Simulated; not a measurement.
# Pd4Sn3Sr4, r2SCAN with spin-orbit coupling: a self-consistent calculation at fixed positions

Program: an electronic-structure code (development build), plane waves with its own PAW datasets. The cell is a crystal's, with a point defect. It was generated, and needn't be a real material.

## Input

Lengths are in Å, energies in eV and positions fractional. Keys for the starting density, mixing and convergence are left out.

```yaml
crystal:
  lattice:
    - [7.629437, 0.124606, 0.011603]
    - [0.07676, 4.675262, -0.018402]
    - [0.012142, -0.031258, 8.042096]
  atoms:
    - { symbol: Pd, position: [0.319325, 0.207089, 0.420238] }
    - { symbol: Pd, position: [0.206387, 0.690282, 0.911141] }
    - { symbol: Pd, position: [0.816729, 0.284632, 0.132096] }
    - { symbol: Pd, position: [0.729647, 0.677567, 0.606217] }
    - { symbol: Sn, position: [0.174383, 0.253174, 0.095157] }
    - { symbol: Sn, position: [0.341886, 0.756831, 0.566939] }
    - { symbol: Sn, position: [0.842471, 0.799516, 0.929147] }
    - { symbol: Sr, position: [0.045819, 0.175786, 0.668723] }
    - { symbol: Sr, position: [0.477413, 0.731002, 0.17511] }
    - { symbol: Sr, position: [0.522534, 0.283275, 0.799081] }
    - { symbol: Sr, position: [0.981133, 0.709069, 0.292536] }
kpoints:
  mp_grid: { grid: [3, 4, 3], shift: [0.5, 0.0, 0.0] }
magnetization:
  noncollinear: true
  spin_orbit: true
scf:
  occupations: { method: gaussian, width: 0.0691 }
hamiltonian:
  pseudopotentials: { kind: paw_fr }
  xc: r2scan
basis:
  ecutwfc: 500
```

## Result

- Free energy: -60207.7205 eV per cell, -5473.4291 eV per atom (its zero depends on the PAW datasets)
- Energy extrapolated to zero smearing: -60207.7102 eV per cell
- Valence electrons: 154
- k-points at the start of the run: 19
- Spin: spinor wavefunctions, with every site's spin moment under 0.01 μB

Electrons near each atom are the smooth valence density's integral over a sphere (radii in Å: Pd 1.40, Sn 1.40, Sr 1.40). The spheres may overlap, only waves up to 11 Å⁻¹ are summed, and the values aren't ionic charges.

| Atom | Electrons |
|---|---|
| Pd 1 | 17.42 |
| Pd 2 | 17.38 |
| Pd 3 | 17.32 |
| Pd 4 | 17.21 |
| Sn 5 | 12.41 |
| Sn 6 | 12.47 |
| Sn 7 | 12.31 |
| Sr 8 | 8.10 |
| Sr 9 | 8.07 |
| Sr 10 | 8.07 |
| Sr 11 | 8.16 |

Long-wave Fourier components of the smooth valence density, as its integral over the cell times exp(-iG·r), in electrons:

| h k l | d, Å | Re | Im |
|---|---|---|---|
| 0 0 1 | 8.042 | 8.11 | 2.10 |
| 1 0 0 | 7.626 | 7.74 | -12.2 |
| 1 0 1 | 5.543 | 17.2 | 2.11 |
| 1 0 -1 | 5.525 | 23.4 | 11.7 |
| 0 1 0 | 4.673 | -8.67 | 9.32 |
| 0 1 -1 | 4.054 | 19.4 | -1.86 |
| 1 1 0 | 4.044 | -7.78 | -8.29 |
| 0 1 1 | 4.027 | -28.0 | -4.14 |
| 0 0 2 | 4.021 | 15.4 | -15.9 |
| 1 -1 0 | 3.928 | 9.61 | -3.79 |
| 2 0 0 | 3.813 | -34.7 | 18.2 |
| 1 1 -1 | 3.620 | 26.2 | 8.12 |
| 1 1 1 | 3.606 | 10.5 | 19.8 |
| 1 0 2 | 3.562 | 23.0 | -15.2 |

This state isn't known to be the ground state.
